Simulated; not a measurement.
# Na6VMoO6N2, r2SCAN: a self-consistent calculation at fixed positions

Program: an electronic-structure code (development build), plane waves with its own PAW datasets. The cell is a crystal's, with a point defect. It was generated, and needn't be a real material.

## Input

Lengths are in Å, energies in eV and positions fractional. Keys for the starting density, mixing and convergence are left out.

```yaml
crystal:
  lattice:
    - [7.083046, 0.058155, 0.143398]
    - [0.050158, 6.332152, 0.000298]
    - [0.111583, 0.000269, 5.512809]
  atoms:
    - { symbol: Na, position: [0.236978, 0.325272, 0.993953] }
    - { symbol: Na, position: [0.263877, 0.667005, 0.483274] }
    - { symbol: Na, position: [0.762247, 0.330822, 0.984857] }
    - { symbol: Na, position: [0.745338, 0.668509, 0.48411] }
    - { symbol: V, position: [0.003846, 0.815373, 0.003615] }
    - { symbol: Mo, position: [0.492579, 0.175049, 0.503983] }
    - { symbol: O, position: [0.210218, 0.689962, 0.904518] }
    - { symbol: O, position: [0.297213, 0.308523, 0.390947] }
    - { symbol: O, position: [0.793398, 0.694285, 0.892438] }
    - { symbol: O, position: [0.709636, 0.307699, 0.388241] }
    - { symbol: Na, position: [0.497385, 0.838582, 0.983581] }
    - { symbol: Na, position: [0.001151, 0.164369, 0.49068] }
    - { symbol: "N", position: [0.505038, 0.182539, 0.820503] }
    - { symbol: "N", position: [0.998552, 0.830867, 0.323754] }
    - { symbol: O, position: [0.997249, 0.098982, 0.897098] }
    - { symbol: O, position: [0.499956, 0.897435, 0.394323] }
kpoints:
  mp_grid: { grid: [3, 3, 3], shift: [0.0, 0.0, 0.5] }
magnetization:
  spin_polarized: false
scf:
  occupations: { method: fermi_dirac }
  lower_state_search: "off"
hamiltonian:
  pseudopotentials: { kind: paw }
  xc: r2scan
total_charge: -1
basis:
  ecutwfc: 500
```

## Result

- Free energy: -21004.0406 eV per cell, -1312.7525 eV per atom (its zero depends on the PAW datasets)
- Energy extrapolated to zero smearing: -21004.0406 eV per cell
- Valence electrons: 128
- k-points at the start of the run: 14
- Spin: not polarised

Electrons near each atom are the smooth valence density's integral over a sphere (radii in Å: Na 1.40, V 1.40, Mo 1.40, O 0.95, N 1.02). The spheres may overlap, only waves up to 11 Å⁻¹ are summed, and the values aren't ionic charges.

| Atom | Electrons |
|---|---|
| Na 1 | 8.48 |
| Na 2 | 8.45 |
| Na 3 | 8.50 |
| Na 4 | 8.48 |
| V 5 | 13.91 |
| Mo 6 | 14.22 |
| O 7 | 5.76 |
| O 8 | 5.84 |
| O 9 | 5.70 |
| O 10 | 5.74 |
| Na 11 | 8.44 |
| Na 12 | 8.45 |
| N 13 | 5.03 |
| N 14 | 4.86 |
| O 15 | 5.68 |
| O 16 | 5.74 |

Long-wave Fourier components of the smooth valence density, as its integral over the cell times exp(-iG·r), in electrons:

| h k l | d, Å | Re | Im |
|---|---|---|---|
| 1 0 0 | 7.078 | -0.05 | -0.59 |
| 0 1 0 | 6.332 | 8.20 | -0.25 |
| 0 0 1 | 5.509 | 0.29 | -0.67 |
| 1 1 0 | 4.757 | -0.40 | 10.6 |
| 1 -1 0 | 4.682 | -0.15 | -11.1 |
| 1 0 1 | 4.436 | 15.6 | 0.58 |
| 1 0 -1 | 4.265 | 16.8 | -0.69 |
| 0 1 -1 | 4.157 | -0.47 | 11.2 |
| 0 1 1 | 4.155 | -0.07 | 11.8 |
| 1 1 1 | 3.650 | 4.00 | 0.05 |
| 1 -1 1 | 3.616 | 1.73 | -0.64 |
| 1 1 -1 | 3.554 | 3.14 | 0.63 |
| 2 0 0 | 3.539 | 4.41 | 1.82 |
| 1 -1 -1 | 3.521 | 1.75 | 0.10 |

This state isn't known to be the ground state.
